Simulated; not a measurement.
# Fe2O4, r2SCAN: a self-consistent calculation at fixed positions

Program: an electronic-structure code (development build), plane waves with its own PAW datasets. The cell is a known structure type with other elements put in, at an estimated volume. It was generated, and needn't be a real material.

## Input

Lengths are in Å, energies in eV and positions fractional. Keys for the starting density, mixing and convergence are left out.

```yaml
crystal:
  lattice:
    - [4.49543797, 0.0, 0.0]
    - [0.0, 4.49543797, 0.0]
    - [0.0, 0.0, 2.95508369]
  atoms:
    - { symbol: Fe, position: [0.0, 0.0, 0.0], spin: 4.0 }
    - { symbol: Fe, position: [0.5, 0.5, 0.5], spin: 4.0 }
    - { symbol: O, position: [0.304, 0.304, 0.0] }
    - { symbol: O, position: [0.696, 0.696, 0.0] }
    - { symbol: O, position: [0.804, 0.196, 0.5] }
    - { symbol: O, position: [0.196, 0.804, 0.5] }
kpoints:
  mp_grid: { grid: [4, 4, 6], shift: [0.5, 0.5, 0.5] }
magnetization:
  spin_polarized: true
scf:
  occupations: { method: fermi_dirac, width: 0.0268 }
hamiltonian:
  pseudopotentials: { kind: paw }
  xc: r2scan
basis:
  ecutwfc: 500
```

## Result

- Free energy: -11243.6610 eV per cell, -1873.9435 eV per atom (its zero depends on the PAW datasets)
- Energy extrapolated to zero smearing: -11243.6602 eV per cell
- Valence electrons: 56
- k-points at the start of the run: 9
- Spin: collinear
- Total spin moment of the cell: about 8.0 μB

Electrons near each atom are the smooth valence density's integral over a sphere (radii in Å: Fe 1.40, O 0.95). The spheres may overlap, only waves up to 11 Å⁻¹ are summed, and the values aren't ionic charges. The spin moments are the program's own, from other spheres that don't overlap.

| Atom | Electrons | Spin moment, μB |
|---|---|---|
| Fe 1 | 16.38 | 3.31 |
| Fe 2 | 16.38 | 3.31 |
| O 3 | 5.69 | 0.18 |
| O 4 | 5.69 | 0.18 |
| O 5 | 5.69 | 0.18 |
| O 6 | 5.69 | 0.18 |

Long-wave Fourier components of the smooth valence density, as its integral over the cell times exp(-iG·r), in electrons:

| h k l | d, Å | Re | Im |
|---|---|---|---|
| 1 1 0 | 3.179 | 24.8 | 0.00 |
| 1 -1 0 | 3.179 | 24.8 | 0.00 |
| 0 1 1 | 2.469 | 14.6 | 0.00 |
| 0 1 -1 | 2.469 | 14.6 | 0.00 |
| 1 0 1 | 2.469 | 14.6 | 0.00 |
| 1 0 -1 | 2.469 | 14.6 | 0.00 |
| 0 2 0 | 2.248 | 7.65 | 0.00 |
| 2 0 0 | 2.248 | 7.65 | 0.00 |
| 1 1 1 | 2.164 | -11.9 | 0.00 |
| 1 1 -1 | 2.164 | -11.9 | 0.00 |
| 1 -1 1 | 2.164 | 11.9 | 0.00 |
| 1 -1 -1 | 2.164 | 11.9 | 0.00 |
| 1 2 0 | 2.010 | 7.20 | 0.00 |
| 1 -2 0 | 2.010 | -7.20 | 0.00 |

This state isn't known to be the ground state.
